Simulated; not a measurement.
# Cs2NaVCl6, r2SCAN: a self-consistent calculation at fixed positions

Program: an electronic-structure code (development build), plane waves with its own PAW datasets. The cell is strained, with displaced atoms. It was generated, and needn't be a real material.

## Input

Lengths are in Å, energies in eV and positions fractional. Keys for the starting density, mixing and convergence are left out.

```yaml
crystal:
  lattice:
    - [0.033949, 5.208603, 5.209227]
    - [5.367688, -0.045683, 5.288859]
    - [5.311161, 5.231708, 0.010844]
  atoms:
    - { symbol: Cs, position: [0.237234, 0.238248, 0.248776] }
    - { symbol: Cs, position: [0.742959, 0.78004, 0.778901] }
    - { symbol: Na, position: [0.473601, 0.51065, 0.500117] }
    - { symbol: V, position: [0.008893, 0.945086, 0.00042] }
    - { symbol: Cl, position: [0.286193, 0.771303, 0.740521] }
    - { symbol: Cl, position: [0.723181, 0.227233, 0.799037] }
    - { symbol: Cl, position: [0.747371, 0.206986, 0.25981] }
    - { symbol: Cl, position: [0.238814, 0.765519, 0.239956] }
    - { symbol: Cl, position: [0.764711, 0.798218, 0.213534] }
    - { symbol: Cl, position: [0.234515, 0.238551, 0.773397] }
kpoints:
  mp_grid: { grid: [3, 3, 3], shift: [0.0, 0.0, 0.0] }
magnetization:
  spin_polarized: false
scf:
  occupations: { method: gaussian, width: 0.0187 }
  lower_state_search: "off"
hamiltonian:
  pseudopotentials: { kind: paw }
  xc: r2scan
basis:
  ecutwfc: 500
```

## Result

- Free energy: -22296.1578 eV per cell, -2229.6158 eV per atom (its zero depends on the PAW datasets)
- Energy extrapolated to zero smearing: -22296.1554 eV per cell
- Valence electrons: 82
- k-points at the start of the run: 14
- Spin: not polarised

Electrons near each atom are the smooth valence density's integral over a sphere (radii in Å: Cs 1.40, Na 1.40, V 1.40, Cl 1.28). The spheres may overlap, only waves up to 11 Å⁻¹ are summed, and the values aren't ionic charges.

| Atom | Electrons |
|---|---|
| Cs 1 | 6.68 |
| Cs 2 | 6.68 |
| Na 3 | 8.26 |
| V 4 | 12.02 |
| Cl 5 | 6.24 |
| Cl 6 | 6.22 |
| Cl 7 | 6.20 |
| Cl 8 | 6.24 |
| Cl 9 | 6.35 |
| Cl 10 | 6.21 |

Long-wave Fourier components of the smooth valence density, as the integral over the cell of the density times exp(-iG·r), in electrons:

| h k l | d, Å | Re | Im |
|---|---|---|---|
| 0 1 0 | 6.154 | 10.4 | 3.87 |
| 1 1 1 | 6.083 | 4.03 | 2.17 |
| 0 0 1 | 6.068 | 8.13 | -0.22 |
| 1 0 0 | 6.032 | 2.59 | -1.86 |
| 0 1 1 | 5.322 | 17.7 | 2.06 |
| 1 1 0 | 5.243 | 17.3 | 6.26 |
| 1 0 1 | 5.243 | 17.7 | 0.29 |
| 1 2 1 | 3.767 | 14.9 | 6.48 |
| 1 -1 0 | 3.743 | 15.0 | 0.75 |
| 0 1 -1 | 3.732 | 16.3 | 3.69 |
| 1 1 2 | 3.727 | 15.1 | 2.95 |
| 1 0 -1 | 3.703 | 15.7 | 5.35 |
| 2 1 1 | 3.683 | 14.5 | 2.09 |
| 0 2 1 | 3.223 | -3.25 | 6.28 |

This state isn't known to be the ground state.
